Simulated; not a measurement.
# LaGe3, a composed functional: a self-consistent calculation at fixed positions

Program: an electronic-structure code (development build), plane waves with its own PAW datasets. The cell is a known structure type with other elements put in, then strained and with its atoms displaced. It was generated, and needn't be a real material.

## Input

Lengths are in Å, energies in eV and positions fractional. Keys for the starting density, mixing and convergence are left out.

```yaml
crystal:
  lattice:
    - [4.449449, 0.027725, -0.010464]
    - [0.027725, 4.481406, 0.081212]
    - [-0.010464, 0.081212, 4.592352]
  atoms:
    - { symbol: La, position: [0.036911, 0.023778, 0.010059] }
    - { symbol: Ge, position: [0.973722, 0.520158, 0.534776] }
    - { symbol: Ge, position: [0.479686, 0.986006, 0.470905] }
    - { symbol: Ge, position: [0.489453, 0.469004, 0.006857] }
kpoints:
  mp_grid: { grid: [3, 3, 2], shift: [0, 0, 0] }
magnetization:
  spin_polarized: false
scf:
  occupations: { method: fermi_dirac, width: 0.1472 }
hamiltonian:
  pseudopotentials: { kind: paw }
  xc:
    exchange: pbe
    correlation: pbe
    exx: { coeff: 0.189, omega: 0.205 }
basis:
  ecutwfc: 420
```

## Result

The hybrid ran on the mesh above. Its free energy and density were then corrected to a 4×4×4 mesh, by adding the change that a PBE run showed between the two meshes.

- Free energy: -19141.5425 eV per cell, -4785.3856 eV per atom (its zero depends on the PAW datasets)
- Valence electrons: 53
- k-points at the start of the run: 10
- Spin: not polarised

Electrons near each atom are the smooth valence density's integral over a sphere (radii in Å: La 1.40, Ge 1.40). The spheres may overlap, only waves up to 11 Å⁻¹ are summed, and the values aren't ionic charges.

| Atom | Electrons |
|---|---|
| La 1 | 8.29 |
| Ge 2 | 12.70 |
| Ge 3 | 12.74 |
| Ge 4 | 12.75 |

Long-wave Fourier components of the smooth valence density, as its integral over the cell times exp(-iG·r), in electrons:

| h k l | d, Å | Re | Im |
|---|---|---|---|
| 0 0 1 | 4.590 | -4.36 | -0.53 |
| 0 1 0 | 4.479 | -4.68 | -0.78 |
| 1 0 0 | 4.449 | -5.12 | -1.89 |
| 0 1 1 | 3.265 | -5.79 | -8.62 |
| 1 0 -1 | 3.203 | -4.89 | -6.13 |
| 1 0 1 | 3.187 | -6.31 | 2.07 |
| 1 1 0 | 3.176 | -6.08 | -1.57 |
| 0 1 -1 | 3.150 | -5.42 | -0.86 |
| 1 -1 0 | 3.137 | -5.34 | -4.86 |
| 1 1 1 | 2.639 | 28.4 | 2.47 |
| 1 -1 -1 | 2.625 | 28.4 | 2.25 |
| 1 1 -1 | 2.586 | 28.4 | 4.23 |
| 1 -1 1 | 2.556 | 28.5 | 0.66 |
| 0 0 2 | 2.295 | 25.0 | -1.50 |

This state isn't known to be the ground state.
